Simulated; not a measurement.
# Pt2F8, revPBE with spin-orbit coupling: a self-consistent calculation at fixed positions

Program: an electronic-structure code (development build), plane waves with its own PAW datasets. The cell matches entry 4030430 of the Crystallography Open Database, at 1.030 times its volume per atom.

## Input

Lengths are in Å, energies in eV and positions fractional. Keys for the starting density, mixing and convergence are left out.

```yaml
crystal:
  lattice:
    - [0.0, 4.687482, 2.883983]
    - [0.0, -4.687482, 2.883983]
    - [4.841982, 0.0, -2.883983]
  atoms:
    - { symbol: Pt, position: [0.0, 0.0, 0.0] }
    - { symbol: Pt, position: [0.75, 0.25, 0.5] }
    - { symbol: F, position: [0.2787, 0.0055, 0.3182] }
    - { symbol: F, position: [0.6873, 0.9605, 0.6818] }
    - { symbol: F, position: [0.7105, 0.9373, 0.1818] }
    - { symbol: F, position: [0.7555, 0.5287, 0.8182] }
    - { symbol: F, position: [0.7701, 0.4919, 0.326] }
    - { symbol: F, position: [0.1659, 0.4441, 0.674] }
    - { symbol: F, position: [0.1941, 0.4159, 0.174] }
    - { symbol: F, position: [0.2419, 0.0201, 0.826] }
kpoints:
  mp_grid: { grid: [4, 4, 4], shift: [0.5, 0.5, 0.0] }
magnetization:
  noncollinear: true
  spin_orbit: true
scf:
  occupations: { method: gaussian, width: 0.0913 }
hamiltonian:
  pseudopotentials: { kind: paw_fr }
  xc: revpbe
basis:
  ecutwfc: 420
```

## Result

- Free energy: -31604.2155 eV per cell, -3160.4215 eV per atom (its zero depends on the PAW datasets)
- Energy extrapolated to zero smearing: -31604.2155 eV per cell
- Valence electrons: 92
- k-points at the start of the run: 64 (the crystal's symmetry wasn't imposed)
- Spin: spinor wavefunctions, with every site's spin moment under 0.01 μB

Electrons near each atom are the smooth valence density's integral over a sphere (radii in Å: Pt 1.40, F 0.96). The spheres may overlap, only waves up to 11 Å⁻¹ are summed, and the values aren't ionic charges.

| Atom | Electrons |
|---|---|
| Pt 1 | 17.49 |
| Pt 2 | 17.49 |
| F 3 | 6.69 |
| F 4 | 6.69 |
| F 5 | 6.69 |
| F 6 | 6.69 |
| F 7 | 6.73 |
| F 8 | 6.73 |
| F 9 | 6.73 |
| F 10 | 6.73 |

Long-wave Fourier components of the smooth valence density, as its integral over the cell times exp(-iG·r), in electrons:

| h k l | d, Å | Re | Im |
|---|---|---|---|
| 0 1 0 | 4.381 | 14.0 | -15.1 |
| 0 1 -1 | 4.381 | 15.1 | 14.0 |
| 1 0 0 | 4.381 | 15.1 | 14.0 |
| 1 0 -1 | 4.381 | 14.0 | -15.1 |
| 1 -1 1 | 3.368 | 26.3 | 0.00 |
| 1 -1 -1 | 3.368 | 26.3 | 0.00 |
| 0 1 1 | 2.698 | 9.38 | 9.48 |
| 1 0 1 | 2.698 | 9.48 | -9.38 |
| 1 0 -2 | 2.698 | 9.38 | 9.48 |
| 0 1 -2 | 2.698 | 9.48 | -9.38 |
| 1 -2 0 | 2.643 | 8.81 | -8.98 |
| 1 -2 1 | 2.643 | 8.98 | 8.81 |
| 2 -1 0 | 2.643 | 8.98 | -8.81 |
| 2 -1 -1 | 2.643 | 8.81 | 8.98 |

This state isn't known to be the ground state.
